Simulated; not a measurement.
# Pb4Mg4Ba2, r2SCAN: a self-consistent calculation at fixed positions

Program: an electronic-structure code (development build), plane waves with its own PAW datasets. The cell is strained, with displaced atoms. It was generated, and needn't be a real material.

## Input

Lengths are in Å, energies in eV and positions fractional. Keys for the starting density, mixing and convergence are left out.

```yaml
crystal:
  lattice:
    - [4.970297, -0.053556, -0.087829]
    - [-0.053556, 4.916144, -0.1056]
    - [-0.212723, -0.255764, 12.116829]
  atoms:
    - { symbol: Pb, position: [0.002635, 0.502408, 0.885788] }
    - { symbol: Pb, position: [0.504285, 0.003857, 0.150737] }
    - { symbol: Mg, position: [0.959634, 0.951895, 0.008479] }
    - { symbol: Mg, position: [0.511993, 0.474732, 0.98403] }
    - { symbol: Mg, position: [0.004971, 0.488701, 0.632654] }
    - { symbol: Mg, position: [0.482104, 0.019039, 0.364742] }
    - { symbol: Ba, position: [0.99417, 0.534022, 0.252692] }
    - { symbol: Ba, position: [0.535963, 0.007862, 0.75984] }
    - { symbol: Pb, position: [0.939303, 0.017593, 0.495406] }
    - { symbol: Pb, position: [0.497274, 0.49733, 0.494702] }
kpoints:
  mp_grid: { grid: [4, 4, 2], shift: [0.5, 0.5, 0.5] }
magnetization:
  spin_polarized: false
scf:
  occupations: { method: fermi_dirac }
  lower_state_search: "off"
hamiltonian:
  pseudopotentials: { kind: paw }
  xc: r2scan
basis:
  ecutwfc: 500
```

## Result

- Free energy: -67321.8713 eV per cell, -6732.1871 eV per atom (its zero depends on the PAW datasets)
- Energy extrapolated to zero smearing: -67321.8227 eV per cell
- Valence electrons: 116
- k-points at the start of the run: 16
- Spin: not polarised

Electrons near each atom are the smooth valence density's integral over a sphere (radii in Å: Pb 1.40, Mg 1.40, Ba 1.40). The spheres may overlap, only waves up to 11 Å⁻¹ are summed, and the values aren't ionic charges.

| Atom | Electrons |
|---|---|
| Pb 1 | 12.30 |
| Pb 2 | 12.25 |
| Mg 3 | 8.93 |
| Mg 4 | 8.91 |
| Mg 5 | 8.89 |
| Mg 6 | 9.08 |
| Ba 7 | 7.36 |
| Ba 8 | 7.35 |
| Pb 9 | 12.17 |
| Pb 10 | 12.15 |

Long-wave Fourier components of the smooth valence density, as its integral over the cell times exp(-iG·r), in electrons:

| h k l | d, Å | Re | Im |
|---|---|---|---|
| 0 0 1 | 12.103 | -2.00 | -2.60 |
| 0 0 2 | 6.051 | 22.3 | 3.87 |
| 1 0 0 | 4.967 | -0.81 | 7.22 |
| 0 1 0 | 4.912 | -0.24 | -0.88 |
| 1 0 -1 | 4.654 | 2.89 | -15.2 |
| 0 1 -1 | 4.621 | -2.56 | 20.9 |
| 1 0 1 | 4.538 | 0.62 | 14.9 |
| 0 1 1 | 4.484 | -0.24 | -13.9 |
| 0 0 3 | 4.034 | -6.26 | 5.02 |
| 1 0 -2 | 3.909 | 2.83 | 4.50 |
| 0 1 -2 | 3.897 | -5.38 | 4.35 |
| 1 0 2 | 3.773 | 4.28 | 4.37 |
| 0 1 2 | 3.736 | -4.09 | -5.18 |
| 1 -1 0 | 3.533 | -9.52 | 0.81 |

This state isn't known to be the ground state.
